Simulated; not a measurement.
# CuAu2Ca2Br2, a composed functional: a self-consistent calculation at fixed positions

Program: an electronic-structure code (development build), plane waves with its own PAW datasets. The cell is a known structure type with other elements put in, at an estimated volume. It was generated, and needn't be a real material.

## Input

Lengths are in Å, energies in eV and positions fractional. Keys for the starting density, mixing and convergence are left out.

```yaml
crystal:
  lattice:
    - [0.0, 4.021089, 0.0]
    - [4.021089, 0.0, 0.0]
    - [2.010545, 2.010545, -8.95743]
  atoms:
    - { symbol: Cu, position: [0.0, 0.0, 0.0] }
    - { symbol: Au, position: [0.5, 0.0, 0.0] }
    - { symbol: Au, position: [0.0, 0.5, 0.0] }
    - { symbol: Ca, position: [0.4097, 0.4097, 0.1806] }
    - { symbol: Ca, position: [0.5903, 0.5903, 0.8194] }
    - { symbol: Br, position: [0.1707, 0.1707, 0.6586] }
    - { symbol: Br, position: [0.8293, 0.8293, 0.3414] }
kpoints:
  mp_grid: { grid: [3, 3, 1], shift: [0, 0, 0] }
magnetization:
  spin_polarized: false
scf:
  occupations: { method: gaussian, width: 0.1579 }
hamiltonian:
  pseudopotentials: { kind: paw }
  xc: { preset: r2scan0, exx: 0.256 }
basis:
  ecutwfc: 500
```

## Result

The hybrid ran on the mesh above. Its free energy and density were then corrected to a 5×5×2 mesh, by adding the change that an r2SCAN run showed between the two meshes.

- Free energy: -42173.9351 eV per cell, -6024.8479 eV per atom (its zero depends on the PAW datasets)
- Valence electrons: 91
- k-points at the start of the run: 4
- Spin: not polarised

Electrons near each atom are the smooth valence density's integral over a sphere (radii in Å: Cu 1.40, Au 1.40, Ca 1.40, Br 1.40). The spheres may overlap, only waves up to 11 Å⁻¹ are summed, and the values aren't ionic charges.

| Atom | Electrons |
|---|---|
| Cu 1 | 22.08 |
| Au 2 | 19.16 |
| Au 3 | 19.16 |
| Ca 4 | 8.82 |
| Ca 5 | 8.82 |
| Br 6 | 6.12 |
| Br 7 | 6.12 |

Long-wave Fourier components of the smooth valence density, as its integral over the cell times exp(-iG·r), in electrons:

| h k l | d, Å | Re | Im |
|---|---|---|---|
| 0 0 1 | 8.957 | 54.9 | 0.00 |
| 0 0 2 | 4.479 | 34.0 | 0.00 |
| 0 1 0 | 3.924 | 8.79 | 0.00 |
| 0 1 1 | 3.924 | 8.79 | 0.00 |
| 1 0 0 | 3.924 | 8.79 | 0.00 |
| 1 0 1 | 3.924 | 8.79 | 0.00 |
| 0 1 2 | 3.335 | 9.83 | 0.00 |
| 0 1 -1 | 3.335 | 9.84 | 0.00 |
| 1 0 2 | 3.335 | 9.83 | 0.00 |
| 1 0 -1 | 3.335 | 9.84 | 0.00 |
| 0 0 3 | 2.986 | 33.0 | 0.00 |
| 1 1 1 | 2.843 | 7.80 | 0.00 |
| 1 -1 0 | 2.843 | 7.88 | 0.00 |
| 1 1 0 | 2.710 | -5.45 | 0.00 |

This state isn't known to be the ground state.
